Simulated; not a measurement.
# Sm2Ir6H4, PBE: a self-consistent calculation at fixed positions

Program: an electronic-structure code (development build), plane waves with its own PAW datasets. The cell is a known structure type with other elements put in, at an estimated volume. It was generated, and needn't be a real material.

## Input

Lengths are in Å, energies in eV and positions fractional. Keys for the starting density, mixing and convergence are left out.

```yaml
crystal:
  lattice:
    - [5.46644675, 0.0, 3.13198581]
    - [-2.73322338, 4.73408327, 0.0]
    - [5.46644675, 0.0, -3.13198581]
  atoms:
    - { symbol: Sm, position: [0.0, 0.0, 0.0], spin: 5.0 }
    - { symbol: Sm, position: [0.5, 0.0, 0.5], spin: 5.0 }
    - { symbol: Ir, position: [0.0, 0.0, 0.5], spin: 1.0 }
    - { symbol: Ir, position: [0.5, 0.0, 0.0], spin: 1.0 }
    - { symbol: Ir, position: [0.0, 0.5, 0.5], spin: 1.0 }
    - { symbol: Ir, position: [0.5, 0.5, 0.0], spin: 1.0 }
    - { symbol: Ir, position: [0.25, 0.5, 0.75], spin: 1.0 }
    - { symbol: Ir, position: [0.75, 0.5, 0.25], spin: 1.0 }
    - { symbol: H, position: [0.166665, 0.66667, 0.166665], spin: 0.0 }
    - { symbol: H, position: [0.666665, 0.66667, 0.666665], spin: 0.0 }
    - { symbol: H, position: [0.333335, 0.33333, 0.333335], spin: 0.0 }
    - { symbol: H, position: [0.833335, 0.33333, 0.833335], spin: 0.0 }
kpoints:
  mp_grid: { grid: [4, 4, 4], shift: [0.5, 0.0, 0.5] }
magnetization:
  spin_polarized: true
scf:
  occupations: { method: fermi_dirac }
hamiltonian:
  pseudopotentials: { kind: paw }
  xc: pbe
basis:
  ecutwfc: 420
```

## Result

- Free energy: -88162.9202 eV per cell, -7346.9100 eV per atom (its zero depends on the PAW datasets)
- Energy extrapolated to zero smearing: -88162.5651 eV per cell
- Valence electrons: 138
- k-points at the start of the run: 32 (the crystal's symmetry wasn't imposed)
- Spin: collinear
- Total spin moment of the cell: about 10.1 μB

Electrons near each atom are the smooth valence density's integral over a sphere (radii in Å: Sm 1.40, Ir 1.40, H 0.66). The spheres may overlap, only waves up to 11 Å⁻¹ are summed, and the values aren't ionic charges. The spin moments are the program's own, from other spheres that don't overlap.

| Atom | Electrons | Spin moment, μB |
|---|---|---|
| Sm 1 | 13.83 | 5.45 |
| Sm 2 | 13.83 | 5.45 |
| Ir 3 | 15.91 | -0.17 |
| Ir 4 | 15.91 | -0.17 |
| Ir 5 | 15.91 | -0.17 |
| Ir 6 | 15.91 | -0.17 |
| Ir 7 | 15.91 | -0.16 |
| Ir 8 | 15.91 | -0.16 |
| H 9 | 0.53 | 0.00 |
| H 10 | 0.53 | 0.00 |
| H 11 | 0.53 | 0.00 |
| H 12 | 0.53 | 0.00 |

Long-wave Fourier components of the smooth valence density, as its integral over the cell times exp(-iG·r), in electrons:

| h k l | d, Å | Re | Im |
|---|---|---|---|
| 0 1 0 | 4.734 | -4.51 | 0.00 |
| 1 -1 1 | 4.734 | -4.51 | 0.00 |
| 1 0 1 | 4.734 | -4.51 | 0.00 |
| 1 0 -1 | 3.132 | -41.5 | 0.00 |
| 1 -2 1 | 2.733 | -0.29 | 0.00 |
| 1 1 1 | 2.733 | -0.30 | 0.00 |
| 2 -1 2 | 2.733 | -0.30 | 0.00 |
| 1 1 -1 | 2.612 | 30.9 | 0.00 |
| 1 -1 -1 | 2.612 | 30.9 | 0.00 |
| 0 1 -2 | 2.612 | 30.9 | 0.00 |
| 2 -1 0 | 2.612 | 30.9 | 0.00 |
| 0 0 2 | 2.612 | 30.9 | 0.00 |
| 2 0 0 | 2.612 | 30.9 | 0.00 |
| 0 2 0 | 2.367 | 57.0 | 0.00 |

This state isn't known to be the ground state. An open f shell has many self-consistent states, and a run often ends in a higher one.
